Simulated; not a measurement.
# HfCo2Sn, PBE: a self-consistent calculation at fixed positions

Program: an electronic-structure code (development build), plane waves with its own PAW datasets. The cell is disordered. It was generated, and needn't be a real material.

## Input

Lengths are in Å, energies in eV and positions fractional. Keys for the starting density, mixing and convergence are left out.

```yaml
crystal:
  lattice:
    - [4.149017, -0.00309, 0.00936]
    - [0.63623, 3.881074, 0.096203]
    - [0.522528, 0.058961, 4.159505]
  atoms:
    - { symbol: Hf, position: [0.362325, 0.839172, 0.793831] }
    - { symbol: Co, position: [0.772775, 0.65725, 0.263497] }
    - { symbol: Co, position: [0.793737, 0.265612, 0.844031] }
    - { symbol: Sn, position: [0.322866, 0.308988, 0.270904] }
kpoints:
  mp_grid: { grid: [5, 5, 4], shift: [0.5, 0.5, 0.0] }
magnetization:
  spin_polarized: false
scf:
  occupations: { method: fermi_dirac }
  lower_state_search: "off"
hamiltonian:
  pseudopotentials: { kind: paw }
  xc: pbe
basis:
  ecutwfc: 420
```

## Result

- Free energy: -31996.8178 eV per cell, -7999.2044 eV per atom (its zero depends on the PAW datasets)
- Energy extrapolated to zero smearing: -31996.7266 eV per cell
- Valence electrons: 74
- k-points at the start of the run: 51
- Spin: not polarised

Electrons near each atom are the smooth valence density's integral over a sphere (radii in Å: Hf 1.40, Co 1.39, Sn 1.40). The spheres may overlap, only waves up to 11 Å⁻¹ are summed, and the values aren't ionic charges.

| Atom | Electrons |
|---|---|
| Hf 1 | 24.14 |
| Co 2 | 16.78 |
| Co 3 | 16.75 |
| Sn 4 | 12.68 |

Long-wave Fourier components of the smooth valence density, as the integral over the cell of the density times exp(-iG·r), in electrons:

| h k l | d, Å | Re | Im |
|---|---|---|---|
| 0 0 1 | 4.156 | 11.1 | 7.29 |
| 1 0 0 | 4.066 | -11.9 | 3.33 |
| 0 1 0 | 3.880 | -2.06 | 5.52 |
| 1 0 1 | 3.096 | 7.03 | -3.21 |
| 1 1 0 | 3.053 | -0.02 | -20.8 |
| 0 1 1 | 2.892 | 2.14 | 14.4 |
| 0 1 -1 | 2.783 | 3.02 | -19.7 |
| 1 0 -1 | 2.747 | -8.27 | 8.88 |
| 1 1 1 | 2.615 | 27.0 | 22.1 |
| 1 -1 0 | 2.612 | -11.1 | -4.06 |
| 1 1 -1 | 2.331 | -8.15 | -32.4 |
| 1 -1 1 | 2.263 | -21.9 | -33.4 |
| 1 -1 -1 | 2.163 | -0.04 | 36.3 |
| 0 0 2 | 2.078 | -29.5 | 18.9 |

This state isn't known to be the ground state. Spin polarisation was switched off, and a magnetic state may lie much lower.
